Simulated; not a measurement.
# AuCl, PBE: a self-consistent calculation at fixed positions

Program: an electronic-structure code (development build), plane waves with its own PAW datasets. The cell is a known structure type with other elements put in, at an estimated volume. It was generated, and needn't be a real material.

## Input

Lengths are in Å, energies in eV and positions fractional. Keys for the starting density, mixing and convergence are left out.

```yaml
crystal:
  lattice:
    - [0.0, 2.786407, 2.786407]
    - [2.786407, 0.0, 2.786407]
    - [2.786407, 2.786407, 0.0]
  atoms:
    - { symbol: Au, position: [0.0, 0.0, 0.0] }
    - { symbol: Cl, position: [0.5, 0.5, 0.5] }
kpoints:
  mp_grid: { grid: [6, 6, 6], shift: [0.0, 0.0, 0.0] }
magnetization:
  spin_polarized: false
scf:
  occupations: { method: fermi_dirac }
  lower_state_search: "off"
hamiltonian:
  pseudopotentials: { kind: paw }
  xc: pbe
basis:
  ecutwfc: 420
```

## Result

- Free energy: -14228.3998 eV per cell, -7114.1999 eV per atom (its zero depends on the PAW datasets)
- Energy extrapolated to zero smearing: -14228.3907 eV per cell
- Valence electrons: 26
- k-points at the start of the run: 16
- Spin: not polarised

Electrons near each atom are the smooth valence density's integral over a sphere (radii in Å: Au 1.40, Cl 1.28). The spheres may overlap, only waves up to 11 Å⁻¹ are summed, and the values aren't ionic charges.

| Atom | Electrons |
|---|---|
| Au 1 | 17.60 |
| Cl 2 | 6.14 |

Long-wave Fourier components of the smooth valence density, as the integral over the cell of the density times exp(-iG·r), in electrons:

| h k l | d, Å | Re | Im |
|---|---|---|---|
| 0 0 1 | 3.217 | 8.65 | 0.00 |
| 0 1 0 | 3.217 | 8.65 | 0.00 |
| 1 0 0 | 3.217 | 8.65 | 0.00 |
| 1 1 1 | 3.217 | 8.65 | 0.00 |
| 0 1 1 | 2.786 | 14.1 | 0.00 |
| 1 0 1 | 2.786 | 14.1 | 0.00 |
| 1 1 0 | 2.786 | 14.1 | 0.00 |
| 1 2 1 | 1.970 | 8.28 | 0.00 |
| 2 1 1 | 1.970 | 8.28 | 0.00 |
| 0 1 -1 | 1.970 | 8.28 | 0.00 |
| 1 0 -1 | 1.970 | 8.28 | 0.00 |
| 1 1 2 | 1.970 | 8.28 | 0.00 |
| 1 -1 0 | 1.970 | 8.28 | 0.00 |
| 0 1 2 | 1.680 | 4.49 | 0.00 |

This state isn't known to be the ground state.
